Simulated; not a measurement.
# O6Cr2, revPBE0: a self-consistent calculation at fixed positions

Program: an electronic-structure code (development build), plane waves with its own PAW datasets. The cell is strained, with displaced atoms. It was generated, and needn't be a real material.

## Input

Lengths are in Å, energies in eV and positions fractional. Keys for the starting density, mixing and convergence are left out.

```yaml
crystal:
  lattice:
    - [2.31721247, 4.21565378, -0.15513404]
    - [2.54559571, -4.34347046, 0.06636486]
    - [0.10645258, 0.1486582, -6.03286901]
  atoms:
    - { symbol: O, position: [0.1445073, 0.46590078, 0.74175822] }
    - { symbol: O, position: [0.46125776, 0.15912968, 0.2494087] }
    - { symbol: Cr, position: [0.92238988, 0.09746992, 0.75447762] }
    - { symbol: Cr, position: [0.0959691, 0.88204829, 0.24851508] }
    - { symbol: O, position: [0.86799352, 0.88444525, 0.00710283] }
    - { symbol: O, position: [0.86981385, 0.89484286, 0.49312647] }
    - { symbol: O, position: [0.67587398, 0.22006141, 0.74414463] }
    - { symbol: O, position: [0.21729691, 0.68400583, 0.25063426] }
kpoints:
  mp_grid: { grid: [3, 3, 2], shift: [0, 0, 0] }
magnetization:
  spin_polarized: false
scf:
  occupations: { method: fermi_dirac, width: 0.028 }
hamiltonian:
  pseudopotentials: { kind: paw }
  xc: revpbe0
basis:
  ecutwfc: 420
```

## Result

The hybrid ran on the mesh above. Its free energy and density were then corrected to a 4×4×3 mesh, by adding the change that a revPBE run showed between the two meshes.

- Free energy: -10158.5474 eV per cell, -1269.8184 eV per atom (its zero depends on the PAW datasets)
- Valence electrons: 64
- k-points at the start of the run: 10
- Spin: not polarised

Electrons near each atom are the smooth valence density's integral over a sphere (radii in Å: O 0.95, Cr 1.40). The spheres may overlap, only waves up to 11 Å⁻¹ are summed, and the values aren't ionic charges.

| Atom | Electrons |
|---|---|
| O 1 | 5.66 |
| O 2 | 5.68 |
| Cr 3 | 15.98 |
| Cr 4 | 17.09 |
| O 5 | 5.69 |
| O 6 | 5.72 |
| O 7 | 5.66 |
| O 8 | 6.11 |

Long-wave Fourier components of the smooth valence density, as its integral over the cell times exp(-iG·r), in electrons:

| h k l | d, Å | Re | Im |
|---|---|---|---|
| 0 0 1 | 6.024 | -0.05 | -0.47 |
| 0 1 0 | 4.323 | 21.7 | 1.92 |
| 1 -1 0 | 4.271 | 3.83 | -0.10 |
| 1 0 0 | 4.126 | 22.1 | 0.87 |
| 1 -1 1 | 3.573 | -24.8 | 1.05 |
| 0 1 1 | 3.525 | 19.1 | -3.79 |
| 0 1 -1 | 3.500 | -18.4 | 4.47 |
| 1 0 1 | 3.499 | -16.2 | 4.96 |
| 1 -1 -1 | 3.402 | 25.2 | -1.62 |
| 1 0 -1 | 3.316 | 16.1 | -4.50 |
| 0 0 2 | 3.012 | -26.9 | -0.43 |
| 1 -1 2 | 2.524 | 12.6 | 2.77 |
| 1 -2 0 | 2.516 | 7.03 | -10.6 |
| 1 0 2 | 2.502 | -6.34 | 11.1 |

This state isn't known to be the ground state.
